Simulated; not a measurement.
# NaClO4Bi2, PBE: a self-consistent calculation at fixed positions

Program: an electronic-structure code (development build), plane waves with its own PAW datasets. The cell is a known structure type with other elements put in, then strained and with its atoms displaced. It was generated, and needn't be a real material.

## Input

Lengths are in Å, energies in eV and positions fractional. Keys for the starting density, mixing and convergence are left out.

```yaml
crystal:
  lattice:
    - [3.845096, -0.103865, 0.064191]
    - [-0.103865, 3.823073, -0.027298]
    - [0.148167, -0.06301, 8.652753]
  atoms:
    - { symbol: Na, position: [0.006974, 0.01318, 0.000741] }
    - { symbol: Cl, position: [0.989902, 0.975445, 0.50352] }
    - { symbol: O, position: [0.480892, 0.981994, 0.837211] }
    - { symbol: O, position: [0.998672, 0.50939, 0.84767] }
    - { symbol: O, position: [0.466635, 0.999605, 0.158111] }
    - { symbol: O, position: [0.014901, 0.517978, 0.152606] }
    - { symbol: Bi, position: [0.502773, 0.500516, 0.721567] }
    - { symbol: Bi, position: [0.487728, 0.518708, 0.270596] }
kpoints:
  mp_grid: { grid: [5, 5, 2], shift: [0.5, 0.0, 0.0] }
magnetization:
  spin_polarized: false
scf:
  occupations: { method: cold, width: 0.0354 }
  lower_state_search: "off"
hamiltonian:
  pseudopotentials: { kind: paw }
  xc: pbe
total_charge: -1
basis:
  ecutwfc: 420
```

## Result

- Free energy: -29618.4855 eV per cell, -3702.3107 eV per atom (its zero depends on the PAW datasets)
- Energy extrapolated to zero smearing: -29618.4859 eV per cell
- Valence electrons: 71
- k-points at the start of the run: 26
- Spin: not polarised

Electrons near each atom are the smooth valence density's integral over a sphere (radii in Å: Na 1.40, Cl 1.28, O 0.95, Bi 1.40). The spheres may overlap, only waves up to 11 Å⁻¹ are summed, and the values aren't ionic charges.

| Atom | Electrons |
|---|---|
| Na 1 | 8.66 |
| Cl 2 | 6.27 |
| O 3 | 5.66 |
| O 4 | 5.62 |
| O 5 | 5.67 |
| O 6 | 5.65 |
| Bi 7 | 12.92 |
| Bi 8 | 12.96 |

Long-wave Fourier components of the smooth valence density, as its integral over the cell times exp(-iG·r), in electrons:

| h k l | d, Å | Re | Im |
|---|---|---|---|
| 0 0 1 | 8.649 | 10.9 | 0.09 |
| 0 0 2 | 4.324 | -15.5 | -1.40 |
| 1 0 0 | 3.839 | -7.20 | -2.69 |
| 0 1 0 | 3.819 | -7.27 | 2.71 |
| 1 0 1 | 3.553 | 4.63 | -1.65 |
| 0 1 -1 | 3.510 | 4.66 | -0.72 |
| 0 1 1 | 3.477 | 6.17 | -0.49 |
| 1 0 -1 | 3.467 | 7.86 | -1.60 |
| 1 0 2 | 2.920 | 24.6 | 1.68 |
| 0 0 3 | 2.883 | -7.07 | 0.28 |
| 0 1 -2 | 2.881 | 23.7 | -1.71 |
| 0 1 2 | 2.844 | 22.5 | -1.02 |
| 1 0 -2 | 2.825 | 25.0 | 0.51 |
| 1 -1 0 | 2.783 | 6.90 | -0.06 |

This state isn't known to be the ground state.
